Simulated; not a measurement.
# MnFe2Si, PBE: a self-consistent calculation at fixed positions

Program: an electronic-structure code (development build), plane waves with its own PAW datasets. The cell matches entry 1539791 of the Crystallography Open Database, at 1.020 times its volume per atom.

## Input

Lengths are in Å, energies in eV and positions fractional. Keys for the starting density, mixing and convergence are left out.

```yaml
crystal:
  lattice:
    - [0.0, 2.813395, 2.813395]
    - [2.813395, 0.0, 2.813395]
    - [2.813395, 2.813395, 0.0]
  atoms:
    - { symbol: Mn, position: [0.0, 0.0, 0.0] }
    - { symbol: Fe, position: [0.25, 0.25, 0.25] }
    - { symbol: Fe, position: [0.75, 0.75, 0.75] }
    - { symbol: Si, position: [0.5, 0.5, 0.5] }
kpoints:
  mp_grid: { grid: [6, 6, 6], shift: [0.0, 0.0, 0.0] }
magnetization:
  spin_polarized: false
scf:
  occupations: { method: fermi_dirac }
  lower_state_search: "off"
hamiltonian:
  pseudopotentials: { kind: paw }
  xc: pbe
basis:
  ecutwfc: 420
```

## Result

- Free energy: -13496.1700 eV per cell, -3374.0425 eV per atom (its zero depends on the PAW datasets)
- Energy extrapolated to zero smearing: -13495.9969 eV per cell
- Valence electrons: 51
- k-points at the start of the run: 16
- Spin: not polarised

Electrons near each atom are the smooth valence density's integral over a sphere (radii in Å: Mn 1.40, Fe 1.40, Si 1.40). The spheres may overlap, only waves up to 11 Å⁻¹ are summed, and the values aren't ionic charges.

| Atom | Electrons |
|---|---|
| Mn 1 | 15.05 |
| Fe 2 | 16.26 |
| Fe 3 | 16.26 |
| Si 4 | 3.91 |

Long-wave Fourier components of the smooth valence density, as its integral over the cell times exp(-iG·r), in electrons:

| h k l | d, Å | Re | Im |
|---|---|---|---|
| 0 0 1 | 3.249 | 9.60 | 0.00 |
| 0 1 0 | 3.249 | 9.60 | 0.00 |
| 1 0 0 | 3.249 | 9.60 | 0.00 |
| 1 1 1 | 3.249 | 9.60 | 0.00 |
| 0 1 1 | 2.813 | -11.2 | 0.00 |
| 1 0 1 | 2.813 | -11.2 | 0.00 |
| 1 1 0 | 2.813 | -11.2 | 0.00 |
| 0 1 -1 | 1.989 | 24.0 | 0.00 |
| 1 0 -1 | 1.989 | 24.0 | 0.00 |
| 1 1 2 | 1.989 | 24.0 | 0.00 |
| 1 -1 0 | 1.989 | 24.0 | 0.00 |
| 1 2 1 | 1.989 | 24.0 | 0.00 |
| 2 1 1 | 1.989 | 24.0 | 0.00 |
| 0 1 2 | 1.696 | 6.32 | 0.00 |

This state isn't known to be the ground state.
